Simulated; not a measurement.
# Rh6CaAs4, r2SCAN: a self-consistent calculation at fixed positions

Program: an electronic-structure code (development build), plane waves with its own PAW datasets. The cell is strained, with displaced atoms. It was generated, and needn't be a real material.

## Input

Lengths are in Å, energies in eV and positions fractional. Keys for the starting density, mixing and convergence are left out.

```yaml
crystal:
  lattice:
    - [7.334138, -0.080004, -0.084258]
    - [-3.736355, 6.327832, -0.016175]
    - [-0.043937, -0.035106, 3.789336]
  atoms:
    - { symbol: Rh, position: [0.541115, 0.443667, 0.999238] }
    - { symbol: Rh, position: [0.927449, 0.47912, 0.040119] }
    - { symbol: Rh, position: [0.522626, 0.066484, 0.000247] }
    - { symbol: Ca, position: [0.004332, 0.009602, 0.020816] }
    - { symbol: As, position: [0.802651, 0.187984, 0.511566] }
    - { symbol: As, position: [0.372919, 0.164222, 0.477797] }
    - { symbol: As, position: [0.816224, 0.625552, 0.504938] }
    - { symbol: As, position: [0.331994, 0.683515, 0.027713] }
    - { symbol: Rh, position: [0.203278, 0.789573, 0.50758] }
    - { symbol: Rh, position: [0.616356, 0.791309, 0.48966] }
    - { symbol: Rh, position: [0.190443, 0.412799, 0.501528] }
kpoints:
  mp_grid: { grid: [3, 3, 5], shift: [0.5, 0.0, 0.5] }
magnetization:
  spin_polarized: false
scf:
  occupations: { method: gaussian, width: 0.1993 }
  lower_state_search: "off"
hamiltonian:
  pseudopotentials: { kind: paw }
  xc: r2scan
basis:
  ecutwfc: 500
```

## Result

- Free energy: -59778.4162 eV per cell, -5434.4015 eV per atom (its zero depends on the PAW datasets)
- Energy extrapolated to zero smearing: -59778.3644 eV per cell
- Valence electrons: 172
- k-points at the start of the run: 23
- Spin: not polarised

Electrons near each atom are the smooth valence density's integral over a sphere (radii in Å: Rh 1.40, Ca 1.40, As 1.40). The spheres may overlap, only waves up to 11 Å⁻¹ are summed, and the values aren't ionic charges.

| Atom | Electrons |
|---|---|
| Rh 1 | 16.33 |
| Rh 2 | 16.46 |
| Rh 3 | 16.54 |
| Ca 4 | 8.50 |
| As 5 | 14.35 |
| As 6 | 14.47 |
| As 7 | 14.55 |
| As 8 | 14.66 |
| Rh 9 | 16.67 |
| Rh 10 | 16.44 |
| Rh 11 | 16.37 |

Long-wave Fourier components of the smooth valence density, as its integral over the cell times exp(-iG·r), in electrons:

| h k l | d, Å | Re | Im |
|---|---|---|---|
| 1 -1 0 | 6.395 | -21.4 | -2.64 |
| 0 1 0 | 6.286 | -15.3 | 5.38 |
| 1 0 0 | 6.273 | -15.2 | -2.33 |
| 0 0 1 | 3.788 | -16.7 | -6.51 |
| 1 -2 0 | 3.674 | -1.42 | 0.90 |
| 2 -1 0 | 3.666 | -3.84 | 9.66 |
| 1 1 0 | 3.604 | -8.86 | -0.26 |
| 1 0 -1 | 3.286 | -9.88 | 2.48 |
| 1 -1 -1 | 3.275 | -8.35 | -8.80 |
| 0 1 -1 | 3.272 | -8.29 | -7.79 |
| 1 -1 1 | 3.244 | -8.65 | -5.81 |
| 0 1 1 | 3.218 | -6.76 | -3.91 |
| 1 0 1 | 3.201 | -12.3 | 1.68 |
| 2 -2 0 | 3.198 | -2.15 | -7.00 |

This state isn't known to be the ground state.
